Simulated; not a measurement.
# PrO6MoBa2, RPBE +U: a self-consistent calculation at fixed positions

Program: an electronic-structure code (development build), plane waves with its own PAW datasets. The cell is a known structure type with other elements put in, at an estimated volume. It was generated, and needn't be a real material.

## Input

Lengths are in Å, energies in eV and positions fractional. Keys for the starting density, mixing and convergence are left out.

```yaml
crystal:
  lattice:
    - [0.0, 6.068267, 0.0]
    - [6.068267, 0.0, 0.0]
    - [3.034134, 3.034134, -4.306014]
  atoms:
    - { symbol: Pr, position: [0.5, 0.5, 0.0], spin: 2.0 }
    - { symbol: O, position: [0.232, 0.232, 0.536] }
    - { symbol: O, position: [0.768, 0.768, 0.464] }
    - { symbol: Mo, position: [0.0, 0.0, 0.0], spin: 2.0 }
    - { symbol: Ba, position: [0.75, 0.25, 0.5] }
    - { symbol: Ba, position: [0.25, 0.75, 0.5] }
    - { symbol: O, position: [0.2341, 0.2341, 0.0] }
    - { symbol: O, position: [0.2341, 0.7659, 0.0] }
    - { symbol: O, position: [0.7659, 0.7659, 0.0] }
    - { symbol: O, position: [0.7659, 0.2341, 0.0] }
kpoints:
  mp_grid: { grid: [4, 4, 4], shift: [0.0, 0.0, 0.0] }
magnetization:
  spin_polarized: true
scf:
  occupations: { method: gaussian, width: 0.2008 }
hamiltonian:
  pseudopotentials: { kind: paw }
  xc: rpbe
  hubbard:
    projectors: all-electron-ortho-atomic
    sites:
      - { species: Mo, l: d, u_eff: 3.42 }
      - { species: Pr, l: f, u_eff: 6.97 }
      - { species: O, l: p, u_eff: 0.0 }
    v: [{ species: [Mo, O], l: [d, p], v: 0.78, r_cut: 2.398 }]
basis:
  ecutwfc: 420
```

## Result

- Free energy: -27249.5649 eV per cell, -2724.9565 eV per atom (its zero depends on the PAW datasets)
- Energy extrapolated to zero smearing: -27249.5647 eV per cell
- Valence electrons: 83
- k-points at the start of the run: 36 (the crystal's symmetry wasn't imposed)
- Spin: collinear
- Total spin moment of the cell: about 3.0 μB

Electrons near each atom are the smooth valence density's integral over a sphere (radii in Å: Pr 1.40, O 0.95, Mo 1.40, Ba 1.40). The spheres may overlap, only waves up to 11 Å⁻¹ are summed, and the values aren't ionic charges. The spin moments are the program's own, from other spheres that don't overlap.

| Atom | Electrons | Spin moment, μB |
|---|---|---|
| Pr 1 | 10.67 | 1.88 |
| O 2 | 5.70 | -0.01 |
| O 3 | 5.70 | -0.01 |
| Mo 4 | 13.10 | 0.55 |
| Ba 5 | 7.34 | 0.01 |
| Ba 6 | 7.34 | 0.01 |
| O 7 | 5.70 | 0.00 |
| O 8 | 5.70 | 0.00 |
| O 9 | 5.70 | 0.00 |
| O 10 | 5.70 | 0.00 |

Long-wave Fourier components of the smooth valence density, as the integral over the cell of the density times exp(-iG·r), in electrons:

| h k l | d, Å | Re | Im |
|---|---|---|---|
| 0 1 1 | 4.960 | 5.01 | 0.00 |
| 1 0 1 | 4.960 | 5.01 | 0.00 |
| 0 1 0 | 4.960 | 4.99 | 0.00 |
| 1 0 0 | 4.960 | 5.01 | 0.00 |
| 0 0 1 | 4.306 | 18.0 | 0.00 |
| 1 -1 0 | 4.291 | 17.9 | 0.00 |
| 1 1 1 | 4.291 | 17.9 | 0.00 |
| 1 1 2 | 3.039 | 11.7 | 0.00 |
| 1 -1 1 | 3.039 | 11.5 | 0.00 |
| 1 -1 -1 | 3.039 | 11.7 | 0.00 |
| 1 1 0 | 3.039 | 11.5 | 0.00 |
| 0 2 1 | 3.034 | 11.5 | 0.00 |
| 2 0 1 | 3.034 | 11.6 | 0.00 |
| 0 1 2 | 2.595 | 0.83 | 0.00 |

This state isn't known to be the ground state. An open f shell has many self-consistent states, and a run often ends in a higher one.
